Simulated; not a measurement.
# Al4Br2La4, r2SCAN with spin-orbit coupling: a self-consistent calculation at fixed positions

Program: an electronic-structure code (development build), plane waves with its own PAW datasets. The cell is a known structure type with other elements put in, then strained and with its atoms displaced. It was generated, and needn't be a real material.

## Input

Lengths are in Å, energies in eV and positions fractional. Keys for the starting density, mixing and convergence are left out.

```yaml
crystal:
  lattice:
    - [4.19845, 0.002999, 0.006564]
    - [-2.096628, 3.614778, 0.003635]
    - [0.026432, 0.032163, 16.83134]
  atoms:
    - { symbol: Al, position: [0.680231, 0.347204, 0.004645] }
    - { symbol: Al, position: [0.357434, 0.687114, 0.500546] }
    - { symbol: Al, position: [0.676522, 0.327101, 0.496415] }
    - { symbol: Al, position: [0.331326, 0.670336, 0.99227] }
    - { symbol: Br, position: [0.310198, 0.664748, 0.250453] }
    - { symbol: Br, position: [0.68448, 0.345006, 0.751675] }
    - { symbol: La, position: [0.974434, 0.954249, 0.11447] }
    - { symbol: La, position: [0.010856, 0.000373, 0.617548] }
    - { symbol: La, position: [0.973936, 0.013863, 0.388317] }
    - { symbol: La, position: [0.024798, 0.002145, 0.884675] }
kpoints:
  mp_grid: { grid: [5, 5, 1], shift: [0.5, 0.5, 0.5] }
magnetization:
  noncollinear: true
  spin_orbit: true
scf:
  occupations: { method: cold, width: 0.2104 }
hamiltonian:
  pseudopotentials: { kind: paw_fr }
  xc: r2scan
basis:
  ecutwfc: 500
```

## Result

- Free energy: -32751.2877 eV per cell, -3275.1288 eV per atom (its zero depends on the PAW datasets)
- Energy extrapolated to zero smearing: -32751.3129 eV per cell
- Valence electrons: 70
- k-points at the start of the run: 13
- Spin: spinor wavefunctions, with every site's spin moment under 0.01 μB

Electrons near each atom are the smooth valence density's integral over a sphere (radii in Å: Al 1.40, Br 1.40, La 1.40). The spheres may overlap, only waves up to 11 Å⁻¹ are summed, and the values aren't ionic charges.

| Atom | Electrons |
|---|---|
| Al 1 | 2.56 |
| Al 2 | 2.57 |
| Al 3 | 2.57 |
| Al 4 | 2.56 |
| Br 5 | 6.13 |
| Br 6 | 6.14 |
| La 7 | 8.27 |
| La 8 | 8.25 |
| La 9 | 8.30 |
| La 10 | 8.28 |

Long-wave Fourier components of the smooth valence density, as its integral over the cell times exp(-iG·r), in electrons:

| h k l | d, Å | Re | Im |
|---|---|---|---|
| 0 0 1 | 16.831 | 0.02 | 0.33 |
| 0 0 2 | 8.416 | 2.71 | 0.29 |
| 0 0 3 | 5.610 | -0.24 | -0.54 |
| 0 0 4 | 4.208 | -9.81 | 0.74 |
| 1 0 0 | 3.633 | 15.9 | 0.64 |
| 1 -1 0 | 3.629 | 14.2 | -0.60 |
| 0 1 0 | 3.616 | 14.7 | 1.20 |
| 1 0 1 | 3.555 | -4.83 | -0.32 |
| 1 0 -1 | 3.548 | 5.03 | -0.49 |
| 1 -1 1 | 3.548 | 7.13 | -1.37 |
| 1 -1 -1 | 3.547 | -6.99 | -2.47 |
| 0 1 1 | 3.538 | 6.46 | 1.50 |
| 0 1 -1 | 3.533 | -7.23 | 1.26 |
| 0 0 5 | 3.366 | 0.11 | -0.96 |

This state isn't known to be the ground state.
